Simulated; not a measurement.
# La2Ge4Si2Li, r2SCAN: a self-consistent calculation at fixed positions

Program: an electronic-structure code (development build), plane waves with its own PAW datasets. The cell is strained, with displaced atoms. It was generated, and needn't be a real material.

## Input

Lengths are in Å, energies in eV and positions fractional. Keys for the starting density, mixing and convergence are left out.

```yaml
crystal:
  lattice:
    - [4.191812, -0.022525, -0.021121]
    - [2.153133, -10.443664, 0.053559]
    - [0.022263, 0.026603, -4.374568]
  atoms:
    - { symbol: La, position: [0.175522, 0.66927, 0.003045] }
    - { symbol: La, position: [0.839582, 0.330867, 0.002874] }
    - { symbol: Ge, position: [0.05877, 0.887502, 0.504169] }
    - { symbol: Ge, position: [0.942863, 0.109357, 0.503355] }
    - { symbol: Ge, position: [0.448933, 0.110326, 0.002975] }
    - { symbol: Ge, position: [0.545195, 0.887927, 0.007213] }
    - { symbol: Si, position: [0.297025, 0.424118, 0.495873] }
    - { symbol: Si, position: [0.717562, 0.574733, 0.506567] }
    - { symbol: Li, position: [0.999439, 0.000865, 0.003793] }
kpoints:
  mp_grid: { grid: [5, 2, 4], shift: [0.0, 0.0, 0.5] }
magnetization:
  spin_polarized: false
scf:
  occupations: { method: fermi_dirac, width: 0.0234 }
  lower_state_search: "off"
hamiltonian:
  pseudopotentials: { kind: paw }
  xc: r2scan
basis:
  ecutwfc: 500
```

## Result

- Free energy: -31227.2100 eV per cell, -3469.6900 eV per atom (its zero depends on the PAW datasets)
- Energy extrapolated to zero smearing: -31227.2070 eV per cell
- Valence electrons: 89
- k-points at the start of the run: 20
- Spin: not polarised

Electrons near each atom are the smooth valence density's integral over a sphere (radii in Å: La 1.40, Ge 1.40, Si 1.40, Li 1.40). The spheres may overlap, only waves up to 11 Å⁻¹ are summed, and the values aren't ionic charges.

| Atom | Electrons |
|---|---|
| La 1 | 8.23 |
| La 2 | 8.23 |
| Ge 3 | 13.02 |
| Ge 4 | 13.02 |
| Ge 5 | 13.07 |
| Ge 6 | 13.07 |
| Si 7 | 3.19 |
| Si 8 | 3.19 |
| Li 9 | 3.71 |

Long-wave Fourier components of the smooth valence density, as its integral over the cell times exp(-iG·r), in electrons:

| h k l | d, Å | Re | Im |
|---|---|---|---|
| 0 1 0 | 10.431 | 28.0 | 0.28 |
| 0 2 0 | 5.216 | 5.97 | 0.13 |
| 0 0 1 | 4.374 | 10.9 | -0.46 |
| 1 1 0 | 4.118 | 8.21 | -0.67 |
| 1 0 0 | 4.101 | 6.77 | -0.74 |
| 0 1 -1 | 4.052 | -0.12 | 0.04 |
| 0 1 1 | 4.016 | 0.08 | -0.19 |
| 1 2 0 | 3.607 | -4.82 | 0.28 |
| 1 -1 0 | 3.573 | -6.98 | 0.09 |
| 0 3 0 | 3.477 | -9.43 | -0.54 |
| 0 2 -1 | 3.372 | -5.01 | -0.10 |
| 0 2 1 | 3.331 | -4.29 | -0.05 |
| 1 0 1 | 3.010 | -30.3 | 0.44 |
| 1 1 1 | 3.010 | -29.7 | 0.13 |

This state isn't known to be the ground state.
